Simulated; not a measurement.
# TiSi2Pt2, r2SCAN: a self-consistent calculation at fixed positions

Program: an electronic-structure code (development build), plane waves with its own PAW datasets. The cell is a known structure type with other elements put in, then strained and with its atoms displaced. It was generated, and needn't be a real material.

## Input

Lengths are in Å, energies in eV and positions fractional. Keys for the starting density, mixing and convergence are left out.

```yaml
crystal:
  lattice:
    - [-0.076835, 4.011743, -0.115679]
    - [4.068732, -0.076835, 0.033453]
    - [1.956496, 2.103878, -4.93074]
  atoms:
    - { symbol: Ti, position: [0.99405, 0.987654, 0.013319] }
    - { symbol: Si, position: [0.397576, 0.359175, 0.246178] }
    - { symbol: Si, position: [0.650245, 0.641556, 0.74232] }
    - { symbol: Pt, position: [0.782584, 0.252499, 0.497568] }
    - { symbol: Pt, position: [0.243137, 0.74591, 0.50035] }
kpoints:
  mp_grid: { grid: [5, 5, 4], shift: [0.0, 0.0, 0.0] }
magnetization:
  spin_polarized: false
scf:
  occupations: { method: fermi_dirac }
  lower_state_search: "off"
hamiltonian:
  pseudopotentials: { kind: paw }
  xc: r2scan
basis:
  ecutwfc: 500
```

## Result

- Free energy: -28858.5136 eV per cell, -5771.7027 eV per atom (its zero depends on the PAW datasets)
- Energy extrapolated to zero smearing: -28858.4522 eV per cell
- Valence electrons: 56
- k-points at the start of the run: 51
- Spin: not polarised

Electrons near each atom are the smooth valence density's integral over a sphere (radii in Å: Ti 1.40, Si 1.40, Pt 1.40). The spheres may overlap, only waves up to 11 Å⁻¹ are summed, and the values aren't ionic charges.

| Atom | Electrons |
|---|---|
| Ti 1 | 10.47 |
| Si 2 | 4.07 |
| Si 3 | 4.20 |
| Pt 4 | 17.49 |
| Pt 5 | 17.51 |

Long-wave Fourier components of the smooth valence density, as its integral over the cell times exp(-iG·r), in electrons:

| h k l | d, Å | Re | Im |
|---|---|---|---|
| 0 0 1 | 4.883 | -19.9 | -1.00 |
| 1 0 1 | 3.781 | 2.93 | 0.13 |
| 0 1 0 | 3.773 | 5.62 | 0.67 |
| 0 1 1 | 3.734 | 5.99 | -0.14 |
| 1 0 0 | 3.634 | 9.07 | 0.43 |
| 1 -1 0 | 2.908 | -12.0 | 1.23 |
| 1 1 1 | 2.801 | -11.7 | 1.41 |
| 1 0 2 | 2.599 | 9.23 | -1.04 |
| 0 1 -1 | 2.560 | 7.68 | 0.98 |
| 1 -1 1 | 2.557 | 24.3 | -2.20 |
| 0 1 2 | 2.523 | 6.83 | -0.51 |
| 1 1 2 | 2.461 | 23.4 | -1.40 |
| 1 0 -1 | 2.459 | 4.31 | 0.81 |
| 1 -1 -1 | 2.444 | 23.2 | -1.31 |

This state isn't known to be the ground state.
